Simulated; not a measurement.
# Rh4Y2, PBE with spin-orbit coupling: a self-consistent calculation at fixed positions

Program: an electronic-structure code (development build), plane waves with its own PAW datasets. The cell matches entry 1523667 of the Crystallography Open Database, at 1.022 times its volume per atom.

## Input

Lengths are in Å, energies in eV and positions fractional. Keys for the starting density, mixing and convergence are left out.

```yaml
crystal:
  lattice:
    - [0.0, 3.775838, 3.775838]
    - [3.775838, 0.0, 3.775838]
    - [3.775838, 3.775838, 0.0]
  atoms:
    - { symbol: Rh, position: [0.625, 0.625, 0.625] }
    - { symbol: Rh, position: [0.125, 0.625, 0.625] }
    - { symbol: Rh, position: [0.625, 0.625, 0.125] }
    - { symbol: Rh, position: [0.625, 0.125, 0.625] }
    - { symbol: "Y", position: [0.0, 0.0, 0.0] }
    - { symbol: "Y", position: [0.25, 0.25, 0.25] }
kpoints:
  mp_grid: { grid: [4, 4, 4], shift: [0.0, 0.0, 0.0] }
magnetization:
  noncollinear: true
  spin_orbit: true
scf:
  occupations: { method: fermi_dirac, width: 0.021 }
hamiltonian:
  pseudopotentials: { kind: paw_fr }
  xc: pbe
basis:
  ecutwfc: 420
```

## Result

- Free energy: -33321.8844 eV per cell, -5553.6474 eV per atom (its zero depends on the PAW datasets)
- Energy extrapolated to zero smearing: -33321.8791 eV per cell
- Valence electrons: 90
- k-points at the start of the run: 8
- Spin: spinor wavefunctions, with every site's spin moment under 0.01 μB

Electrons near each atom are the smooth valence density's integral over a sphere (radii in Å: Rh 1.40, Y 1.40). The spheres may overlap, only waves up to 11 Å⁻¹ are summed, and the values aren't ionic charges.

| Atom | Electrons |
|---|---|
| Rh 1 | 16.35 |
| Rh 2 | 16.35 |
| Rh 3 | 16.35 |
| Rh 4 | 16.35 |
| Y 5 | 8.94 |
| Y 6 | 8.94 |

Long-wave Fourier components of the smooth valence density, as its integral over the cell times exp(-iG·r), in electrons:

| h k l | d, Å | Re | Im |
|---|---|---|---|
| 1 1 1 | 4.360 | -11.7 | -11.7 |
| 0 0 1 | 4.360 | -11.7 | 11.7 |
| 0 1 0 | 4.360 | -11.7 | 11.7 |
| 1 0 0 | 4.360 | -11.7 | 11.7 |
| 1 2 1 | 2.670 | 8.93 | 0.00 |
| 2 1 1 | 2.670 | 8.93 | 0.00 |
| 0 1 -1 | 2.670 | 8.93 | 0.00 |
| 1 0 -1 | 2.670 | 8.93 | 0.00 |
| 1 1 2 | 2.670 | 8.93 | 0.00 |
| 1 -1 0 | 2.670 | 8.93 | 0.00 |
| 2 2 1 | 2.277 | 14.9 | -14.9 |
| 0 1 2 | 2.277 | 14.9 | 14.9 |
| 0 2 1 | 2.277 | 14.9 | 14.9 |
| 1 0 2 | 2.277 | 14.9 | 14.9 |

This state isn't known to be the ground state.
